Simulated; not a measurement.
# CuZr2S3, a composed functional: a self-consistent calculation at fixed positions

Program: an electronic-structure code (development build), plane waves with its own PAW datasets. The cell is a known structure type with other elements put in, then strained and with its atoms displaced. It was generated, and needn't be a real material.

## Input

Lengths are in Å, energies in eV and positions fractional. Keys for the starting density, mixing and convergence are left out.

```yaml
crystal:
  lattice:
    - [3.653948, 0.065486, -0.114269]
    - [0.065486, 3.810231, -0.042381]
    - [-0.25221, -0.093542, 8.104742]
  atoms:
    - { symbol: Cu, position: [0.005913, 0.02193, 0.9863] }
    - { symbol: Zr, position: [0.95721, 0.525863, 0.742141] }
    - { symbol: Zr, position: [0.528425, 0.024309, 0.258884] }
    - { symbol: S, position: [0.534999, 0.43572, 0.010498] }
    - { symbol: S, position: [0.995531, 0.511782, 0.391806] }
    - { symbol: S, position: [0.516012, 0.976978, 0.618605] }
kpoints:
  mp_grid: { grid: [5, 5, 3], shift: [0.0, 0.0, 0.0] }
magnetization:
  spin_polarized: false
scf:
  occupations: { method: tetrahedron }
  lower_state_search: "off"
hamiltonian:
  pseudopotentials: { kind: paw }
  xc: { exchange: { pbe: 0.33, rpbe: 0.67 }, correlation: pbe }
basis:
  ecutwfc: 420
```

## Result

- Free energy: -17724.3242 eV per cell, -2954.0540 eV per atom (its zero depends on the PAW datasets)
- Valence electrons: 61
- k-points at the start of the run: 38
- Spin: not polarised

Electrons near each atom are the smooth valence density's integral over a sphere (radii in Å: Cu 1.40, Zr 1.40, S 1.32). The spheres may overlap, only waves up to 11 Å⁻¹ are summed, and the values aren't ionic charges.

| Atom | Electrons |
|---|---|
| Cu 1 | 18.66 |
| Zr 2 | 9.91 |
| Zr 3 | 9.84 |
| S 4 | 5.41 |
| S 5 | 5.32 |
| S 6 | 5.36 |

Long-wave Fourier components of the smooth valence density, as its integral over the cell times exp(-iG·r), in electrons:

| h k l | d, Å | Re | Im |
|---|---|---|---|
| 0 0 1 | 8.092 | 14.3 | 1.49 |
| 0 0 2 | 4.046 | 5.40 | 2.30 |
| 0 1 0 | 3.808 | 12.6 | -2.74 |
| 1 0 0 | 3.647 | 12.4 | 3.84 |
| 0 1 -1 | 3.474 | 14.7 | 3.72 |
| 0 1 1 | 3.418 | 10.2 | -11.4 |
| 1 0 -1 | 3.405 | 12.8 | -10.7 |
| 1 0 1 | 3.251 | 11.4 | 9.60 |
| 0 1 -2 | 2.802 | 10.7 | -1.99 |
| 1 0 -2 | 2.796 | 11.6 | -8.61 |
| 0 1 2 | 2.744 | 11.8 | -3.37 |
| 0 0 3 | 2.697 | 19.2 | 2.85 |
| 1 1 0 | 2.680 | 1.55 | -0.88 |
| 1 0 2 | 2.629 | 12.1 | 3.30 |

This state isn't known to be the ground state.
